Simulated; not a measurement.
# Ba2CaTeO5, r2SCAN: a self-consistent calculation at fixed positions

Program: an electronic-structure code (development build), plane waves with its own PAW datasets. The cell is a crystal's, with a point defect. It was generated, and needn't be a real material.

## Input

Lengths are in Å, energies in eV and positions fractional. Keys for the starting density, mixing and convergence are left out.

```yaml
crystal:
  lattice:
    - [0.000257, 4.112319, 4.2309]
    - [4.080763, 0.078868, 4.15229]
    - [4.101839, 4.054784, 0.057792]
  atoms:
    - { symbol: Ba, position: [0.245694, 0.228443, 0.244418] }
    - { symbol: Ba, position: [0.751745, 0.712711, 0.759779] }
    - { symbol: Ca, position: [0.992338, 0.991048, 0.99077] }
    - { symbol: Te, position: [0.48858, 0.51512, 0.514732] }
    - { symbol: O, position: [0.701258, 0.277637, 0.280636] }
    - { symbol: O, position: [0.287549, 0.75413, 0.271349] }
    - { symbol: O, position: [0.273219, 0.748166, 0.69794] }
    - { symbol: O, position: [0.74014, 0.278403, 0.747512] }
    - { symbol: O, position: [0.727578, 0.697316, 0.301637] }
kpoints:
  mp_grid: { grid: [4, 4, 4], shift: [0.5, 0.0, 0.5] }
magnetization:
  spin_polarized: false
scf:
  occupations: { method: fermi_dirac }
  lower_state_search: "off"
hamiltonian:
  pseudopotentials: { kind: paw }
  xc: r2scan
total_charge: 1
basis:
  ecutwfc: 500
```

## Result

- Free energy: -23605.8903 eV per cell, -2622.8767 eV per atom (its zero depends on the PAW datasets)
- Energy extrapolated to zero smearing: -23605.8503 eV per cell
- Valence electrons: 75
- k-points at the start of the run: 32
- Spin: not polarised

Electrons near each atom are the smooth valence density's integral over a sphere (radii in Å: Ba 1.40, Ca 1.40, Te 1.40, O 0.95). The spheres may overlap, only waves up to 11 Å⁻¹ are summed, and the values aren't ionic charges.

| Atom | Electrons |
|---|---|
| Ba 1 | 7.36 |
| Ba 2 | 7.35 |
| Ca 3 | 8.81 |
| Te 4 | 16.18 |
| O 5 | 5.73 |
| O 6 | 5.87 |
| O 7 | 5.97 |
| O 8 | 5.80 |
| O 9 | 5.91 |

Long-wave Fourier components of the smooth valence density, as its integral over the cell times exp(-iG·r), in electrons:

| h k l | d, Å | Re | Im |
|---|---|---|---|
| 1 1 1 | 4.785 | -8.70 | 8.37 |
| 1 0 0 | 4.784 | -9.31 | 5.00 |
| 0 0 1 | 4.696 | -9.40 | -3.91 |
| 0 1 0 | 4.664 | -8.79 | 6.81 |
| 1 1 0 | 4.161 | 24.0 | -5.88 |
| 0 1 1 | 4.091 | 13.3 | -4.67 |
| 1 0 1 | 4.042 | 12.9 | 2.62 |
| 2 1 1 | 2.949 | 17.3 | 5.02 |
| 1 0 -1 | 2.925 | 17.8 | -0.74 |
| 1 2 1 | 2.910 | 15.8 | -3.27 |
| 1 1 2 | 2.883 | 8.20 | 1.15 |
| 1 -1 0 | 2.868 | 7.72 | -2.01 |
| 0 1 -1 | 2.852 | 16.6 | -2.32 |
| 2 1 0 | 2.524 | -5.05 | -2.89 |

This state isn't known to be the ground state.
